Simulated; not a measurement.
# Sb2Zn2, r2SCAN: a self-consistent calculation at fixed positions

Program: an electronic-structure code (development build), plane waves with its own PAW datasets. The cell is a known structure type with other elements put in, at an estimated volume. It was generated, and needn't be a real material.

## Input

Lengths are in Å, energies in eV and positions fractional. Keys for the starting density, mixing and convergence are left out.

```yaml
crystal:
  lattice:
    - [2.213618, 3.834097, 0.0]
    - [-2.213618, 3.834097, 0.0]
    - [0.0, 0.0, 7.137178]
  atoms:
    - { symbol: Sb, position: [0.3333, 0.3334, 0.382] }
    - { symbol: Sb, position: [0.6666, 0.6667, 0.882] }
    - { symbol: Zn, position: [0.3333, 0.3334, 0.0] }
    - { symbol: Zn, position: [0.6666, 0.6667, 0.5] }
kpoints:
  mp_grid: { grid: [5, 5, 3], shift: [0.0, 0.0, 0.0] }
magnetization:
  spin_polarized: false
scf:
  occupations: { method: fermi_dirac }
  lower_state_search: "off"
hamiltonian:
  pseudopotentials: { kind: paw }
  xc: r2scan
basis:
  ecutwfc: 500
```

## Result

- Free energy: -19649.0480 eV per cell, -4912.2620 eV per atom (its zero depends on the PAW datasets)
- Energy extrapolated to zero smearing: -19648.9886 eV per cell
- Valence electrons: 54
- k-points at the start of the run: 18
- Spin: not polarised

Electrons near each atom are the smooth valence density's integral over a sphere (radii in Å: Sb 1.40, Zn 1.40). The spheres may overlap, only waves up to 11 Å⁻¹ are summed, and the values aren't ionic charges.

| Atom | Electrons |
|---|---|
| Sb 1 | 13.05 |
| Sb 2 | 13.05 |
| Zn 3 | 11.20 |
| Zn 4 | 11.20 |

Long-wave Fourier components of the smooth valence density, as its integral over the cell times exp(-iG·r), in electrons:

| h k l | d, Å | Re | Im |
|---|---|---|---|
| 1 0 0 | 3.834 | -20.0 | -0.01 |
| 0 1 0 | 3.834 | -20.0 | 0.01 |
| 1 1 0 | 3.834 | -20.0 | 0.00 |
| 0 0 2 | 3.569 | 20.1 | 20.1 |
| 1 0 1 | 3.378 | -11.3 | -3.10 |
| 1 0 -1 | 3.378 | 11.3 | -3.09 |
| 0 1 1 | 3.378 | -11.3 | -3.09 |
| 0 1 -1 | 3.378 | 11.3 | -3.10 |
| 1 1 1 | 3.378 | 11.3 | 3.10 |
| 1 1 -1 | 3.378 | -11.3 | 3.10 |
| 0 1 2 | 2.612 | -8.44 | -7.79 |
| 0 1 -2 | 2.612 | -8.43 | 7.79 |
| 1 0 2 | 2.612 | -8.43 | -7.79 |
| 1 0 -2 | 2.612 | -8.44 | 7.79 |

This state isn't known to be the ground state.
